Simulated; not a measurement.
# Pd3Te6, ωPBEh: a self-consistent calculation at fixed positions

Program: an electronic-structure code (development build), plane waves with its own PAW datasets. The cell is a known structure type with other elements put in, at an estimated volume. It was generated, and needn't be a real material.

## Input

Lengths are in Å, energies in eV and positions fractional. Keys for the starting density, mixing and convergence are left out.

```yaml
crystal:
  lattice:
    - [6.487375, 0.0, 0.0]
    - [-3.243687, 5.618236, 0.0]
    - [0.0, 0.0, 7.175136]
  atoms:
    - { symbol: Pd, position: [0.47, 0.0, 0.3333] }
    - { symbol: Pd, position: [0.0, 0.47, 0.66663] }
    - { symbol: Pd, position: [0.53, 0.53, 0.99997] }
    - { symbol: Te, position: [0.419, 0.269, 0.213] }
    - { symbol: Te, position: [0.731, 0.15, 0.54633] }
    - { symbol: Te, position: [0.85, 0.581, 0.87967] }
    - { symbol: Te, position: [0.269, 0.419, 0.787] }
    - { symbol: Te, position: [0.15, 0.731, 0.45367] }
    - { symbol: Te, position: [0.581, 0.85, 0.12033] }
kpoints:
  mp_grid: { grid: [2, 2, 2], shift: [0, 0, 0] }
magnetization:
  spin_polarized: false
scf:
  occupations: { method: cold, width: 0.0535 }
hamiltonian:
  pseudopotentials: { kind: paw }
  xc: wpbeh
basis:
  ecutwfc: 420
```

## Result

The hybrid ran on the mesh above. Its free energy and density were then corrected to a 3×3×3 mesh, by adding the change that a PBE run showed between the two meshes.

- Free energy: -62778.5974 eV per cell, -6975.3997 eV per atom (its zero depends on the PAW datasets)
- Valence electrons: 150
- k-points at the start of the run: 4
- Spin: not polarised

Electrons near each atom are the smooth valence density's integral over a sphere (radii in Å: Pd 1.40, Te 1.40). The spheres may overlap, only waves up to 11 Å⁻¹ are summed, and the values aren't ionic charges.

| Atom | Electrons |
|---|---|
| Pd 1 | 19.20 |
| Pd 2 | 19.20 |
| Pd 3 | 19.21 |
| Te 4 | 14.94 |
| Te 5 | 14.95 |
| Te 6 | 14.95 |
| Te 7 | 14.95 |
| Te 8 | 14.94 |
| Te 9 | 14.95 |

Long-wave Fourier components of the smooth valence density, as its integral over the cell times exp(-iG·r), in electrons:

| h k l | d, Å | Re | Im |
|---|---|---|---|
| 0 1 0 | 5.618 | -25.9 | 0.00 |
| 1 0 0 | 5.618 | -25.9 | 0.00 |
| 1 -1 0 | 5.618 | -25.9 | 0.00 |
| 0 1 1 | 4.423 | -19.7 | -34.2 |
| 0 1 -1 | 4.423 | -30.4 | 52.7 |
| 1 0 1 | 4.423 | -30.4 | 52.6 |
| 1 0 -1 | 4.423 | -19.8 | -34.2 |
| 1 -1 1 | 4.423 | 39.5 | 0.00 |
| 1 -1 -1 | 4.423 | 60.8 | -0.01 |
| 1 -2 0 | 3.244 | -23.8 | 14.6 |
| 1 1 0 | 3.244 | -23.8 | 14.6 |
| 2 -1 0 | 3.244 | -23.8 | -14.6 |
| 0 1 2 | 3.024 | -10.1 | 17.4 |
| 0 1 -2 | 3.024 | 10.6 | 18.4 |

This state isn't known to be the ground state.
